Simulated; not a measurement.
# Se2K2Cr2, PBE0: a self-consistent calculation at fixed positions

Program: an electronic-structure code (development build), plane waves with its own PAW datasets. The cell is a known structure type with other elements put in, then strained and with its atoms displaced. It was generated, and needn't be a real material.

## Input

Lengths are in Å, energies in eV and positions fractional. Keys for the starting density, mixing and convergence are left out.

```yaml
crystal:
  lattice:
    - [4.061587, 0.017739, 0.000947]
    - [-2.015431, 3.523117, -0.000686]
    - [0.00216, -0.000562, 9.248815]
  atoms:
    - { symbol: Se, position: [0.327258, 0.654562, 0.243114] }
    - { symbol: Se, position: [0.707145, 0.346952, 0.739266] }
    - { symbol: K, position: [0.018479, 0.013432, 0.004259] }
    - { symbol: K, position: [0.002745, 0.003404, 0.495525] }
    - { symbol: Cr, position: [0.337175, 0.650605, 0.739385], spin: 3.0 }
    - { symbol: Cr, position: [0.647334, 0.3387, 0.248398], spin: 3.0 }
kpoints:
  mp_grid: { grid: [5, 5, 2], shift: [0, 0, 0] }
magnetization:
  spin_polarized: true
scf:
  occupations: { method: fermi_dirac }
hamiltonian:
  pseudopotentials: { kind: paw }
  xc: pbe0
basis:
  ecutwfc: 420
```

## Result

- Free energy: -20774.8391 eV per cell, -3462.4732 eV per atom (its zero depends on the PAW datasets)
- Energy extrapolated to zero smearing: -20774.8366 eV per cell
- Valence electrons: 78
- k-points at the start of the run: 26
- Spin: collinear
- Total spin moment of the cell: about 9.7 μB

Electrons near each atom are the smooth valence density's integral over a sphere (radii in Å: Se 1.40, K 1.40, Cr 1.40). The spheres may overlap, only waves up to 11 Å⁻¹ are summed, and the values aren't ionic charges. The spin moments are the program's own, from other spheres that don't overlap.

| Atom | Electrons | Spin moment, μB |
|---|---|---|
| Se 1 | 15.47 | -0.03 |
| Se 2 | 15.46 | -0.03 |
| K 3 | 7.91 | 0.07 |
| K 4 | 7.93 | 0.08 |
| Cr 5 | 13.52 | 3.55 |
| Cr 6 | 13.53 | 3.56 |

Long-wave Fourier components of the smooth valence density, as its integral over the cell times exp(-iG·r), in electrons:

| h k l | d, Å | Re | Im |
|---|---|---|---|
| 0 0 1 | 9.249 | -1.13 | -0.50 |
| 0 0 2 | 4.624 | -36.6 | -4.76 |
| 1 0 0 | 3.534 | -8.97 | -0.39 |
| 0 1 0 | 3.532 | -13.8 | -0.93 |
| 1 -1 0 | 3.508 | -9.54 | 1.10 |
| 1 0 1 | 3.302 | -4.72 | 1.79 |
| 1 0 -1 | 3.301 | 5.17 | -3.97 |
| 0 1 -1 | 3.300 | -2.00 | 1.02 |
| 0 1 1 | 3.299 | 2.97 | -0.84 |
| 1 -1 1 | 3.280 | 1.12 | -2.42 |
| 1 -1 -1 | 3.279 | -0.15 | 2.70 |
| 0 0 3 | 3.083 | 2.42 | -0.52 |
| 1 0 2 | 2.809 | 26.8 | 0.59 |
| 1 0 -2 | 2.808 | 27.5 | -2.52 |

This state isn't known to be the ground state.
